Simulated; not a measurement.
# S6P2Tl2, PBE: a self-consistent calculation at fixed positions

Program: an electronic-structure code (development build), plane waves with its own PAW datasets. The cell matches entry 7222697 of the Crystallography Open Database, at 1.000 times its volume per atom.

## Input

Lengths are in Å, energies in eV and positions fractional. Keys for the starting density, mixing and convergence are left out.

```yaml
crystal:
  lattice:
    - [0.0, 6.892405, 0.0]
    - [3.966233, -3.446202, 4.509765]
    - [3.966233, 3.446202, -4.509765]
  atoms:
    - { symbol: S, position: [0.5, 0.3051, 0.3051] }
    - { symbol: S, position: [0.5, 0.6949, 0.6949] }
    - { symbol: P, position: [0.3372, 0.3372, 0.6628] }
    - { symbol: P, position: [0.6628, 0.6628, 0.3372] }
    - { symbol: Tl, position: [0.0, 0.7351, 0.7351] }
    - { symbol: Tl, position: [0.0, 0.2649, 0.2649] }
    - { symbol: S, position: [0.4647, 0.222, 0.778] }
    - { symbol: S, position: [0.9793, 0.222, 0.778] }
    - { symbol: S, position: [0.5353, 0.778, 0.222] }
    - { symbol: S, position: [0.0207, 0.778, 0.222] }
kpoints:
  mp_grid: { grid: [4, 3, 3], shift: [0.5, 0.0, 0.0] }
magnetization:
  spin_polarized: false
scf:
  occupations: { method: fermi_dirac }
  lower_state_search: "off"
hamiltonian:
  pseudopotentials: { kind: paw }
  xc: pbe
basis:
  ecutwfc: 420
```

## Result

- Free energy: -29815.2323 eV per cell, -2981.5232 eV per atom (its zero depends on the PAW datasets)
- Energy extrapolated to zero smearing: -29815.2322 eV per cell
- Valence electrons: 72
- k-points at the start of the run: 12
- Spin: not polarised

Electrons near each atom are the smooth valence density's integral over a sphere (radii in Å: S 1.32, P 1.39, Tl 1.40). The spheres may overlap, only waves up to 11 Å⁻¹ are summed, and the values aren't ionic charges.

| Atom | Electrons |
|---|---|
| S 1 | 5.49 |
| S 2 | 5.49 |
| P 3 | 5.65 |
| P 4 | 5.65 |
| Tl 5 | 11.12 |
| Tl 6 | 11.12 |
| S 7 | 5.45 |
| S 8 | 5.45 |
| S 9 | 5.45 |
| S 10 | 5.45 |

Long-wave Fourier components of the smooth valence density, as its integral over the cell times exp(-iG·r), in electrons:

| h k l | d, Å | Re | Im |
|---|---|---|---|
| 0 0 1 | 5.957 | -5.76 | 0.00 |
| 0 1 0 | 5.957 | -5.76 | 0.00 |
| 1 -1 1 | 5.476 | 8.11 | 0.00 |
| 1 0 0 | 5.476 | 8.11 | 0.00 |
| 1 0 1 | 5.203 | 8.89 | 0.00 |
| 1 -1 0 | 5.203 | 8.89 | 0.00 |
| 0 1 -1 | 4.510 | 8.67 | 0.00 |
| 0 1 1 | 3.966 | -2.63 | 0.00 |
| 2 -1 1 | 3.446 | 13.0 | 0.00 |
| 1 1 0 | 3.408 | -1.83 | 0.00 |
| 1 -2 1 | 3.408 | -1.83 | 0.00 |
| 1 -1 2 | 3.408 | -1.83 | 0.00 |
| 1 0 -1 | 3.408 | -1.83 | 0.00 |
| 1 0 2 | 3.212 | -11.9 | 0.00 |

This state isn't known to be the ground state.
